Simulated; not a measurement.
# S4TiMo2, r2SCAN: a self-consistent calculation at fixed positions

Program: an electronic-structure code (development build), plane waves with its own PAW datasets. The cell is a known structure type with other elements put in, at an estimated volume. It was generated, and needn't be a real material.

## Input

Lengths are in Å, energies in eV and positions fractional. Keys for the starting density, mixing and convergence are left out.

```yaml
crystal:
  lattice:
    - [0.0, 3.285888, 0.0]
    - [6.040714, 0.0, 0.0]
    - [-2.71956, 1.642944, -5.91732]
  atoms:
    - { symbol: S, position: [0.3675, 0.9726, 0.265] }
    - { symbol: S, position: [0.6325, 0.0274, 0.735] }
    - { symbol: Ti, position: [0.0, 0.0, 0.0] }
    - { symbol: S, position: [0.8938, 0.4493, 0.2124] }
    - { symbol: S, position: [0.1062, 0.5507, 0.7876] }
    - { symbol: Mo, position: [0.2561, 0.6904, 0.4878] }
    - { symbol: Mo, position: [0.7439, 0.3096, 0.5122] }
kpoints:
  mp_grid: { grid: [6, 4, 3], shift: [0.5, 0.0, 0.0] }
magnetization:
  spin_polarized: false
scf:
  occupations: { method: gaussian, width: 0.116 }
  lower_state_search: "off"
hamiltonian:
  pseudopotentials: { kind: paw }
  xc: r2scan
basis:
  ecutwfc: 500
```

## Result

- Free energy: -16069.9101 eV per cell, -2295.7014 eV per atom (its zero depends on the PAW datasets)
- Energy extrapolated to zero smearing: -16069.8911 eV per cell
- Valence electrons: 64
- k-points at the start of the run: 36
- Spin: not polarised

Electrons near each atom are the smooth valence density's integral over a sphere (radii in Å: S 1.32, Ti 1.40, Mo 1.40). The spheres may overlap, only waves up to 11 Å⁻¹ are summed, and the values aren't ionic charges.

| Atom | Electrons |
|---|---|
| S 1 | 5.55 |
| S 2 | 5.55 |
| Ti 3 | 11.12 |
| S 4 | 5.58 |
| S 5 | 5.58 |
| Mo 6 | 12.73 |
| Mo 7 | 12.73 |

Long-wave Fourier components of the smooth valence density, as its integral over the cell times exp(-iG·r), in electrons:

| h k l | d, Å | Re | Im |
|---|---|---|---|
| 0 0 1 | 5.917 | -11.8 | 0.00 |
| 0 1 0 | 5.489 | 1.93 | 0.00 |
| 0 1 -1 | 5.268 | 14.9 | 0.00 |
| 0 1 1 | 3.381 | 12.8 | 0.00 |
| 0 1 -2 | 3.228 | 4.14 | 0.00 |
| 1 0 0 | 3.166 | 7.56 | 0.00 |
| 1 0 1 | 3.166 | 7.56 | 0.00 |
| 0 2 -1 | 3.017 | 15.0 | 0.00 |
| 0 0 2 | 2.959 | 12.5 | 0.00 |
| 1 1 0 | 2.886 | 15.7 | 0.00 |
| 1 -1 1 | 2.886 | 15.7 | 0.00 |
| 0 2 0 | 2.744 | 4.47 | 0.00 |
| 0 2 -2 | 2.634 | -11.9 | 0.00 |
| 1 1 1 | 2.619 | -12.4 | 0.00 |

This state isn't known to be the ground state.
